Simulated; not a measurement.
# Li2Eu2P2S8, PBE: a self-consistent calculation at fixed positions

Program: an electronic-structure code (development build), plane waves with its own PAW datasets. The cell is a known structure type with other elements put in, then strained and with its atoms displaced. It was generated, and needn't be a real material.

## Input

Lengths are in Å, energies in eV and positions fractional. Keys for the starting density, mixing and convergence are left out.

```yaml
crystal:
  lattice:
    - [-9.81757, 0.043608, 0.003374]
    - [0.020469, -4.881004, 3.105764]
    - [-0.022544, 4.86481, 3.079787]
  atoms:
    - { symbol: Li, position: [0.499476, 0.600625, 0.614576] }
    - { symbol: Li, position: [0.99228, 0.60417, 0.622831] }
    - { symbol: Eu, position: [0.499025, 0.113975, 0.125559] }
    - { symbol: Eu, position: [0.991222, 0.114042, 0.11193] }
    - { symbol: P, position: [0.247636, 0.407326, 0.851624] }
    - { symbol: P, position: [0.749412, 0.856365, 0.412757] }
    - { symbol: S, position: [0.749478, 0.927491, 0.796649] }
    - { symbol: S, position: [0.249216, 0.799279, 0.92981] }
    - { symbol: S, position: [0.251652, 0.411237, 0.187352] }
    - { symbol: S, position: [0.758154, 0.213386, 0.409974] }
    - { symbol: S, position: [0.578412, 0.644653, 0.183096] }
    - { symbol: S, position: [0.414533, 0.200969, 0.653436] }
    - { symbol: S, position: [0.928332, 0.666244, 0.214486] }
    - { symbol: S, position: [0.081088, 0.211257, 0.662934] }
kpoints:
  mp_grid: { grid: [2, 4, 4], shift: [0.0, 0.5, 0.0] }
magnetization:
  spin_polarized: false
scf:
  occupations: { method: fermi_dirac }
  lower_state_search: "off"
hamiltonian:
  pseudopotentials: { kind: paw }
  xc: pbe
basis:
  ecutwfc: 420
```

## Result

- Free energy: -26669.8381 eV per cell, -1904.9884 eV per atom (its zero depends on the PAW datasets)
- Energy extrapolated to zero smearing: -26668.9508 eV per cell
- Valence electrons: 98
- k-points at the start of the run: 16
- Spin: not polarised

Electrons near each atom are the smooth valence density's integral over a sphere (radii in Å: Li 1.40, Eu 1.40, P 1.39, S 1.32). The spheres may overlap, only waves up to 11 Å⁻¹ are summed, and the values aren't ionic charges.

| Atom | Electrons |
|---|---|
| Li 1 | 2.49 |
| Li 2 | 2.52 |
| Eu 3 | 14.75 |
| Eu 4 | 14.77 |
| P 5 | 5.75 |
| P 6 | 5.28 |
| S 7 | 5.45 |
| S 8 | 5.40 |
| S 9 | 5.62 |
| S 10 | 5.48 |
| S 11 | 5.35 |
| S 12 | 5.47 |
| S 13 | 5.40 |
| S 14 | 5.50 |

Long-wave Fourier components of the smooth valence density, as its integral over the cell times exp(-iG·r), in electrons:

| h k l | d, Å | Re | Im |
|---|---|---|---|
| 1 0 0 | 9.817 | 0.45 | 0.38 |
| 0 1 0 | 5.235 | 16.0 | -16.0 |
| 0 0 1 | 5.210 | 16.8 | -15.6 |
| 2 0 0 | 4.909 | 16.1 | 2.13 |
| 0 1 -1 | 4.873 | 15.8 | 1.30 |
| 1 -1 0 | 4.627 | 7.11 | 8.48 |
| 1 0 1 | 4.612 | 7.76 | -7.50 |
| 1 1 0 | 4.611 | -6.63 | 8.60 |
| 1 0 -1 | 4.592 | -7.48 | -8.92 |
| 1 -1 1 | 4.380 | -2.27 | 2.68 |
| 1 1 -1 | 4.349 | 2.21 | 0.79 |
| 2 -1 0 | 3.588 | 9.57 | 13.9 |
| 2 0 1 | 3.582 | 11.8 | -13.9 |
| 2 1 0 | 3.573 | 11.8 | -10.8 |

This state isn't known to be the ground state.
